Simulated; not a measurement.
# Mo4Li4S8, r2SCAN: a self-consistent calculation at fixed positions

Program: an electronic-structure code (development build), plane waves with its own PAW datasets. The cell is disordered. It was generated, and needn't be a real material.

## Input

Lengths are in Å, energies in eV and positions fractional. Keys for the starting density, mixing and convergence are left out.

```yaml
crystal:
  lattice:
    - [5.907678, -0.949161, 3.15092]
    - [1.370966, 7.419488, 0.312965]
    - [-0.568748, -0.430069, 5.450763]
  atoms:
    - { symbol: Mo, position: [0.929968, 0.135844, 0.698355] }
    - { symbol: Mo, position: [0.347129, 0.584261, 0.085872] }
    - { symbol: Li, position: [0.521426, 0.039575, 0.028697] }
    - { symbol: Li, position: [0.893377, 0.503755, 0.751718] }
    - { symbol: Mo, position: [0.132111, 0.928415, 0.085633] }
    - { symbol: Mo, position: [0.534107, 0.418934, 0.447052] }
    - { symbol: S, position: [0.784617, 0.133221, 0.19714] }
    - { symbol: S, position: [0.936587, 0.398078, 0.135559] }
    - { symbol: S, position: [0.154695, 0.33957, 0.360239] }
    - { symbol: S, position: [0.82784, 0.843667, 0.945219] }
    - { symbol: S, position: [0.342523, 0.120884, 0.472662] }
    - { symbol: S, position: [0.982816, 0.766828, 0.508246] }
    - { symbol: S, position: [0.622778, 0.024642, 0.578997] }
    - { symbol: S, position: [0.632079, 0.699855, 0.679101] }
    - { symbol: Li, position: [0.282209, 0.248614, 0.895062] }
    - { symbol: Li, position: [0.518333, 0.80087, 0.345227] }
kpoints:
  mp_grid: { grid: [3, 3, 4], shift: [0.5, 0.0, 0.5] }
magnetization:
  spin_polarized: false
scf:
  occupations: { method: fermi_dirac, width: 0.0168 }
  lower_state_search: "off"
hamiltonian:
  pseudopotentials: { kind: paw }
  xc: r2scan
basis:
  ecutwfc: 500
```

## Result

- Free energy: -27930.2218 eV per cell, -1745.6389 eV per atom (its zero depends on the PAW datasets)
- Energy extrapolated to zero smearing: -27930.2139 eV per cell
- Valence electrons: 116
- k-points at the start of the run: 18
- Spin: not polarised

Electrons near each atom are the smooth valence density's integral over a sphere (radii in Å: Mo 1.40, Li 1.40, S 1.32). The spheres may overlap, only waves up to 11 Å⁻¹ are summed, and the values aren't ionic charges.

| Atom | Electrons |
|---|---|
| Mo 1 | 12.53 |
| Mo 2 | 12.35 |
| Li 3 | 3.36 |
| Li 4 | 3.00 |
| Mo 5 | 12.40 |
| Mo 6 | 12.34 |
| S 7 | 5.71 |
| S 8 | 5.45 |
| S 9 | 5.57 |
| S 10 | 5.55 |
| S 11 | 5.58 |
| S 12 | 5.45 |
| S 13 | 5.61 |
| S 14 | 5.48 |
| Li 15 | 3.17 |
| Li 16 | 3.05 |

Long-wave Fourier components of the smooth valence density, as the integral over the cell of the density times exp(-iG·r), in electrons:

| h k l | d, Å | Re | Im |
|---|---|---|---|
| 0 1 0 | 7.524 | 5.80 | -5.72 |
| 1 0 0 | 6.234 | 2.76 | -0.83 |
| 0 0 1 | 5.064 | -0.82 | -6.92 |
| 1 0 1 | 4.982 | -4.02 | -4.94 |
| 1 1 0 | 4.964 | 19.4 | 2.24 |
| 1 -1 0 | 4.652 | 14.0 | 8.33 |
| 0 1 -1 | 4.357 | 2.79 | 3.83 |
| 1 -1 1 | 4.196 | -10.3 | 11.6 |
| 1 1 1 | 4.113 | 11.4 | -8.59 |
| 0 1 1 | 4.061 | 6.10 | 19.9 |
| 0 2 0 | 3.762 | 9.26 | -1.78 |
| 1 0 -1 | 3.349 | 20.9 | -17.2 |
| 1 2 0 | 3.319 | -4.60 | -0.82 |
| 2 0 1 | 3.278 | -20.7 | 10.9 |

This state isn't known to be the ground state.
